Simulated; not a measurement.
# O7S2K, PBEsol: a self-consistent calculation at fixed positions

Program: an electronic-structure code (development build), plane waves with its own PAW datasets. The system is an isolated atom, molecule or cluster in a periodic box.

## Input

Lengths are in Å, energies in eV and positions fractional. Keys for the starting density, mixing and convergence are left out.

```yaml
crystal:
  lattice:
    - [13.666256, 0.0, 0.0]
    - [0.0, 14.117562, 0.0]
    - [0.0, 0.0, 13.990409]
  atoms:
    - { symbol: O, position: [0.578661627, 0.521884054, 0.496235237], spin: 0.1 }
    - { symbol: S, position: [0.651883756, 0.481234535, 0.453944098], spin: 0.1 }
    - { symbol: O, position: [0.650952352, 0.371224327, 0.448535726], spin: 0.1 }
    - { symbol: K, position: [0.467298926, 0.341013585, 0.43425004], spin: 0.1 }
    - { symbol: O, position: [0.441100961, 0.492616629, 0.326827077], spin: 0.1 }
    - { symbol: O, position: [0.433448855, 0.658986415, 0.579397616], spin: 0.1 }
    - { symbol: O, position: [0.503653924, 0.495251899, 0.534050216], spin: 0.1 }
    - { symbol: O, position: [0.441433409, 0.516817311, 0.673172923], spin: 0.1 }
    - { symbol: O, position: [0.348116244, 0.522386215, 0.538382356], spin: 0.1 }
    - { symbol: S, position: [0.432321611, 0.537256276, 0.572116726], spin: 0.1 }
kpoints:
  mp_grid: { grid: [1, 1, 1], shift: [0.0, 0.0, 0.0] }
magnetization:
  spin_polarized: true
scf:
  occupations: { method: gaussian, width: 0.0297 }
hamiltonian:
  pseudopotentials: { kind: paw }
  xc: pbesol
basis:
  ecutwfc: 420
```

## Result

- Free energy: -7186.2805 eV per cell, -718.6280 eV per atom (its zero depends on the PAW datasets)
- Energy extrapolated to zero smearing: -7186.2749 eV per cell
- Valence electrons: 63
- k-points at the start of the run: 1
- Spin: collinear
- Total spin moment of the cell: about 2.9 μB

Electrons near each atom are the smooth valence density's integral over a sphere (radii in Å: O 0.95, S 1.32, K 1.40). The spheres may overlap, only waves up to 11 Å⁻¹ are summed, and the values aren't ionic charges. The spin moments are the program's own, from other spheres that don't overlap.

| Atom | Electrons | Spin moment, μB |
|---|---|---|
| O 1 | 6.70 | 0.08 |
| S 2 | 8.20 | 0.07 |
| O 3 | 5.72 | 0.17 |
| K 4 | 7.85 | 0.00 |
| O 5 | 5.21 | 1.29 |
| O 6 | 5.49 | 0.35 |
| O 7 | 6.80 | 0.01 |
| O 8 | 5.91 | 0.08 |
| O 9 | 6.25 | 0.02 |
| S 10 | 12.09 | 0.00 |

Long-wave Fourier components of the smooth valence density, as its integral over the cell times exp(-iG·r), in electrons:

| h k l | d, Å | Re | Im |
|---|---|---|---|
| 0 1 0 | 14.118 | -52.8 | -3.62 |
| 0 0 1 | 13.990 | -52.0 | 1.03 |
| 1 0 0 | 13.666 | -51.3 | -3.44 |
| 0 1 1 | 9.937 | 34.8 | 2.05 |
| 0 1 -1 | 9.937 | 51.2 | 5.32 |
| 1 1 0 | 9.819 | 48.5 | 5.35 |
| 1 -1 0 | 9.819 | 37.0 | 0.75 |
| 1 0 1 | 9.776 | 47.1 | -0.83 |
| 1 0 -1 | 9.776 | 36.2 | 2.18 |
| 1 1 1 | 8.037 | -37.0 | -0.08 |
| 1 1 -1 | 8.037 | -41.7 | -5.72 |
| 1 -1 1 | 8.037 | -40.4 | 2.96 |
| 1 -1 -1 | 8.037 | -17.6 | 0.94 |
| 0 2 0 | 7.059 | 31.3 | 3.01 |

A later search on this cell and these settings reached a state 3.4 meV per atom lower, so the state above isn't the ground state.
